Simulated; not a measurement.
# Al2W2O8Sn, PBE: a self-consistent calculation at fixed positions

Program: an electronic-structure code (development build), plane waves with its own PAW datasets. The cell is a crystal's, with a point defect. It was generated, and needn't be a real material.

## Input

Lengths are in Å, energies in eV and positions fractional. Keys for the starting density, mixing and convergence are left out.

```yaml
crystal:
  lattice:
    - [4.763006, 2.691614, 0.169054]
    - [5.051479, -3.150188, 0.091472]
    - [0.06602, -0.070879, -4.68285]
  atoms:
    - { symbol: Al, position: [0.266209, 0.260221, 0.511934] }
    - { symbol: Al, position: [0.758333, 0.741264, 0.49231] }
    - { symbol: W, position: [0.75286, 0.252945, 0.006303] }
    - { symbol: W, position: [0.226719, 0.766129, 0.993667] }
    - { symbol: O, position: [0.384447, 0.925239, 0.682786] }
    - { symbol: O, position: [0.091634, 0.617312, 0.292172] }
    - { symbol: O, position: [0.611568, 0.087293, 0.298868] }
    - { symbol: O, position: [0.91461, 0.390935, 0.701109] }
    - { symbol: O, position: [0.109079, 0.125555, 0.198268] }
    - { symbol: O, position: [0.903457, 0.882036, 0.764037] }
    - { symbol: O, position: [0.417905, 0.392387, 0.80056] }
    - { symbol: O, position: [0.595416, 0.592921, 0.186767] }
    - { symbol: Sn, position: [0.429152, 0.586357, 0.493249] }
kpoints:
  mp_grid: { grid: [4, 4, 4], shift: [0.0, 0.5, 0.0] }
magnetization:
  spin_polarized: false
scf:
  occupations: { method: methfessel_paxton, width: 0.018 }
  lower_state_search: "off"
hamiltonian:
  pseudopotentials: { kind: paw }
  xc: pbe
total_charge: 1
basis:
  ecutwfc: 420
```

## Result

- Free energy: -32416.6431 eV per cell, -2493.5879 eV per atom (its zero depends on the PAW datasets)
- Energy extrapolated to zero smearing: -32416.6431 eV per cell
- Valence electrons: 95
- k-points at the start of the run: 32
- Spin: not polarised

Electrons near each atom are the smooth valence density's integral over a sphere (radii in Å: Al 1.40, W 1.40, O 0.95, Sn 1.40). The spheres may overlap, only waves up to 11 Å⁻¹ are summed, and the values aren't ionic charges.

| Atom | Electrons |
|---|---|
| Al 1 | 3.17 |
| Al 2 | 3.22 |
| W 3 | 13.16 |
| W 4 | 13.28 |
| O 5 | 5.75 |
| O 6 | 5.86 |
| O 7 | 5.70 |
| O 8 | 5.71 |
| O 9 | 5.73 |
| O 10 | 5.79 |
| O 11 | 6.01 |
| O 12 | 6.06 |
| Sn 13 | 13.92 |

Long-wave Fourier components of the smooth valence density, as its integral over the cell times exp(-iG·r), in electrons:

| h k l | d, Å | Re | Im |
|---|---|---|---|
| 0 1 0 | 5.227 | -8.26 | 4.98 |
| 1 1 0 | 4.891 | 27.8 | -0.61 |
| 1 0 0 | 4.803 | -7.50 | -4.85 |
| 0 0 1 | 4.681 | 6.24 | -0.23 |
| 0 1 1 | 3.521 | 6.19 | -4.90 |
| 0 1 -1 | 3.454 | 6.24 | -6.00 |
| 1 0 -1 | 3.408 | 7.75 | 3.02 |
| 1 1 -1 | 3.407 | 12.6 | 0.33 |
| 1 1 1 | 3.358 | 11.7 | -0.28 |
| 1 0 1 | 3.300 | 8.83 | 4.32 |
| 1 2 0 | 2.969 | -11.3 | 5.70 |
| 1 -1 0 | 2.910 | -8.59 | 3.47 |
| 2 1 0 | 2.735 | -8.68 | -2.33 |
| 0 2 0 | 2.613 | -0.98 | -5.14 |

This state isn't known to be the ground state.
